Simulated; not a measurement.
# Ta2O6Ag2, a composed functional: a self-consistent calculation at fixed positions

Program: an electronic-structure code (development build), plane waves with its own PAW datasets. The cell is disordered. It was generated, and needn't be a real material.

## Input

Lengths are in Å, energies in eV and positions fractional. Keys for the starting density, mixing and convergence are left out.

```yaml
crystal:
  lattice:
    - [5.166998, 0.397404, -0.148092]
    - [0.38626, 4.853642, 0.281592]
    - [-0.286258, 0.346951, 5.134713]
  atoms:
    - { symbol: Ta, position: [0.872453, 0.730798, 0.139977] }
    - { symbol: Ta, position: [0.070043, 0.218454, 0.559938] }
    - { symbol: O, position: [0.603312, 0.334549, 0.353125] }
    - { symbol: O, position: [0.569479, 0.467537, 0.942631] }
    - { symbol: O, position: [0.549567, 0.270817, 0.683202] }
    - { symbol: O, position: [0.342816, 0.633523, 0.129885] }
    - { symbol: O, position: [0.102298, 0.72233, 0.70184] }
    - { symbol: O, position: [0.894362, 0.222255, 0.033097] }
    - { symbol: Ag, position: [0.486994, 0.7336, 0.526954] }
    - { symbol: Ag, position: [0.340243, 0.133372, 0.090714] }
kpoints:
  mp_grid: { grid: [4, 4, 4], shift: [0.5, 0.5, 0.5] }
magnetization:
  spin_polarized: false
scf:
  occupations: { method: fermi_dirac }
  lower_state_search: "off"
hamiltonian:
  pseudopotentials: { kind: paw }
  xc:
    exchange: { pbe: { weight: 1.0, kappa: 0.893, mu: 0.1106 } }
    correlation: pbe
basis:
  ecutwfc: 420
```

## Result

- Free energy: -37883.3120 eV per cell, -3788.3312 eV per atom (its zero depends on the PAW datasets)
- Energy extrapolated to zero smearing: -37883.2201 eV per cell
- Valence electrons: 100
- k-points at the start of the run: 32
- Spin: not polarised

Electrons near each atom are the smooth valence density's integral over a sphere (radii in Å: Ta 1.40, O 0.95, Ag 1.40). The spheres may overlap, only waves up to 11 Å⁻¹ are summed, and the values aren't ionic charges.

| Atom | Electrons |
|---|---|
| Ta 1 | 10.60 |
| Ta 2 | 10.59 |
| O 3 | 5.44 |
| O 4 | 5.46 |
| O 5 | 5.43 |
| O 6 | 5.44 |
| O 7 | 5.40 |
| O 8 | 5.44 |
| Ag 9 | 18.16 |
| Ag 10 | 18.16 |

Long-wave Fourier components of the smooth valence density, as its integral over the cell times exp(-iG·r), in electrons:

| h k l | d, Å | Re | Im |
|---|---|---|---|
| 1 0 0 | 5.098 | -17.8 | -9.49 |
| 0 0 1 | 5.092 | 1.65 | -7.41 |
| 0 1 0 | 4.776 | -2.25 | -2.68 |
| 1 1 0 | 3.813 | 1.98 | -12.7 |
| 1 0 -1 | 3.795 | 5.33 | -4.09 |
| 0 1 1 | 3.743 | 2.79 | -14.0 |
| 1 0 1 | 3.437 | 5.09 | 0.40 |
| 0 1 -1 | 3.271 | 4.78 | -8.02 |
| 1 -1 0 | 3.230 | 7.68 | -5.62 |
| 1 1 1 | 3.102 | -7.91 | 20.8 |
| 1 1 -1 | 3.005 | -8.55 | 3.04 |
| 1 -1 -1 | 2.939 | 9.73 | -16.5 |
| 1 -1 1 | 2.556 | -1.80 | -21.4 |
| 2 0 0 | 2.549 | 16.4 | 7.69 |

This state isn't known to be the ground state.
